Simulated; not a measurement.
# LuBi2O4Br, PBE: a self-consistent calculation at fixed positions

Program: an electronic-structure code (development build), plane waves with its own PAW datasets. The cell is strained, with displaced atoms. It was generated, and needn't be a real material.

## Input

Lengths are in Å, energies in eV and positions fractional. Keys for the starting density, mixing and convergence are left out.

```yaml
crystal:
  lattice:
    - [3.763062, 0.034995, -0.035284]
    - [0.034995, 3.856686, 0.059893]
    - [-0.083782, 0.142217, 8.903055]
  atoms:
    - { symbol: Lu, position: [0.990183, 0.005839, 0.99576] }
    - { symbol: Bi, position: [0.508201, 0.490243, 0.735209] }
    - { symbol: Bi, position: [0.492845, 0.501001, 0.270954] }
    - { symbol: O, position: [0.504141, 0.000578, 0.860848] }
    - { symbol: O, position: [0.029288, 0.485703, 0.865887] }
    - { symbol: O, position: [0.516012, 0.984144, 0.145392] }
    - { symbol: O, position: [0.979891, 0.503885, 0.142241] }
    - { symbol: Br, position: [0.014131, 0.016856, 0.495786] }
kpoints:
  mp_grid: { grid: [5, 5, 2], shift: [0.5, 0.0, 0.5] }
magnetization:
  spin_polarized: false
scf:
  occupations: { method: fermi_dirac }
  lower_state_search: "off"
hamiltonian:
  pseudopotentials: { kind: paw }
  xc: pbe
basis:
  ecutwfc: 420
```

## Result

- Free energy: -44583.3663 eV per cell, -5572.9208 eV per atom (its zero depends on the PAW datasets)
- Energy extrapolated to zero smearing: -44583.3663 eV per cell
- Valence electrons: 86
- k-points at the start of the run: 25
- Spin: not polarised

Electrons near each atom are the smooth valence density's integral over a sphere (radii in Å: Lu 1.40, Bi 1.40, O 0.95, Br 1.40). The spheres may overlap, only waves up to 11 Å⁻¹ are summed, and the values aren't ionic charges.

| Atom | Electrons |
|---|---|
| Lu 1 | 23.18 |
| Bi 2 | 12.79 |
| Bi 3 | 12.81 |
| O 4 | 5.76 |
| O 5 | 5.76 |
| O 6 | 5.73 |
| O 7 | 5.73 |
| Br 8 | 6.09 |

Long-wave Fourier components of the smooth valence density, as its integral over the cell times exp(-iG·r), in electrons:

| h k l | d, Å | Re | Im |
|---|---|---|---|
| 0 0 1 | 8.899 | 29.1 | 0.14 |
| 0 0 2 | 4.449 | 0.34 | 2.30 |
| 0 1 0 | 3.855 | 4.18 | -1.53 |
| 1 0 0 | 3.762 | 4.08 | 1.25 |
| 0 1 1 | 3.579 | 18.5 | 0.30 |
| 0 1 -1 | 3.497 | 15.6 | -0.63 |
| 1 0 -1 | 3.489 | 16.7 | 1.37 |
| 1 0 1 | 3.442 | 17.7 | 1.92 |
| 0 0 3 | 2.966 | 3.71 | 1.91 |
| 0 1 2 | 2.960 | 35.4 | -0.09 |
| 1 0 -2 | 2.900 | 32.9 | 0.18 |
| 0 1 -2 | 2.869 | 32.6 | -1.06 |
| 1 0 2 | 2.846 | 35.9 | 0.96 |
| 1 1 0 | 2.718 | 15.6 | 0.39 |

This state isn't known to be the ground state.
